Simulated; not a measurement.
# Ag2Bi4, r2SCAN: a self-consistent calculation at fixed positions

Program: an electronic-structure code (development build), plane waves with its own PAW datasets. The cell is a known structure type with other elements put in, at an estimated volume, with no exact symmetry. It was generated, and needn't be a real material.

## Input

Lengths are in Å, energies in eV and positions fractional. Keys for the starting density, mixing and convergence are left out.

```yaml
crystal:
  lattice:
    - [4.43225887, 0.00488535, -0.00420753]
    - [2.20652469, -8.69077613, -0.00173744]
    - [0.00416865, 0.00018441, -4.40681734]
  atoms:
    - { symbol: Ag, position: [0.064093, 0.77717, 0.750498] }
    - { symbol: Ag, position: [0.888219, 0.218887, 0.248734] }
    - { symbol: Bi, position: [0.752925, 0.505295, 0.762529] }
    - { symbol: Bi, position: [0.24613, 0.5274, 0.237195] }
    - { symbol: Bi, position: [0.426462, 0.126599, 0.735167] }
    - { symbol: Bi, position: [0.570768, 0.897878, 0.238674] }
kpoints:
  mp_grid: { grid: [4, 2, 4], shift: [0.0, 0.5, 0.5] }
magnetization:
  spin_polarized: false
scf:
  occupations: { method: fermi_dirac }
  lower_state_search: "off"
hamiltonian:
  pseudopotentials: { kind: paw }
  xc: r2scan
basis:
  ecutwfc: 500
```

## Result

- Free energy: -64850.0716 eV per cell, -10808.3453 eV per atom (its zero depends on the PAW datasets)
- Energy extrapolated to zero smearing: -64850.0132 eV per cell
- Valence electrons: 98
- k-points at the start of the run: 16
- Spin: not polarised

Electrons near each atom are the smooth valence density's integral over a sphere (radii in Å: Ag 1.40, Bi 1.40). The spheres may overlap, only waves up to 11 Å⁻¹ are summed, and the values aren't ionic charges.

| Atom | Electrons |
|---|---|
| Ag 1 | 17.95 |
| Ag 2 | 17.90 |
| Bi 3 | 12.84 |
| Bi 4 | 12.84 |
| Bi 5 | 12.82 |
| Bi 6 | 12.82 |

Long-wave Fourier components of the smooth valence density, as its integral over the cell times exp(-iG·r), in electrons:

| h k l | d, Å | Re | Im |
|---|---|---|---|
| 0 1 0 | 8.693 | -0.06 | 1.29 |
| 0 0 1 | 4.407 | 1.66 | -0.01 |
| 0 2 0 | 4.347 | -5.26 | -5.50 |
| 1 0 0 | 4.297 | 7.23 | 3.76 |
| 1 1 0 | 4.293 | 0.92 | 4.62 |
| 0 1 -1 | 3.931 | 12.9 | 2.74 |
| 0 1 1 | 3.930 | -16.2 | -0.34 |
| 1 -1 0 | 3.524 | -18.8 | -2.17 |
| 1 2 0 | 3.517 | -28.9 | -1.07 |
| 0 2 -1 | 3.095 | -3.17 | 3.28 |
| 0 2 1 | 3.095 | 5.78 | -1.21 |
| 1 0 1 | 3.079 | 4.56 | 2.66 |
| 1 1 1 | 3.078 | -6.71 | -4.80 |
| 1 0 -1 | 3.074 | -3.97 | -1.43 |

This state isn't known to be the ground state.
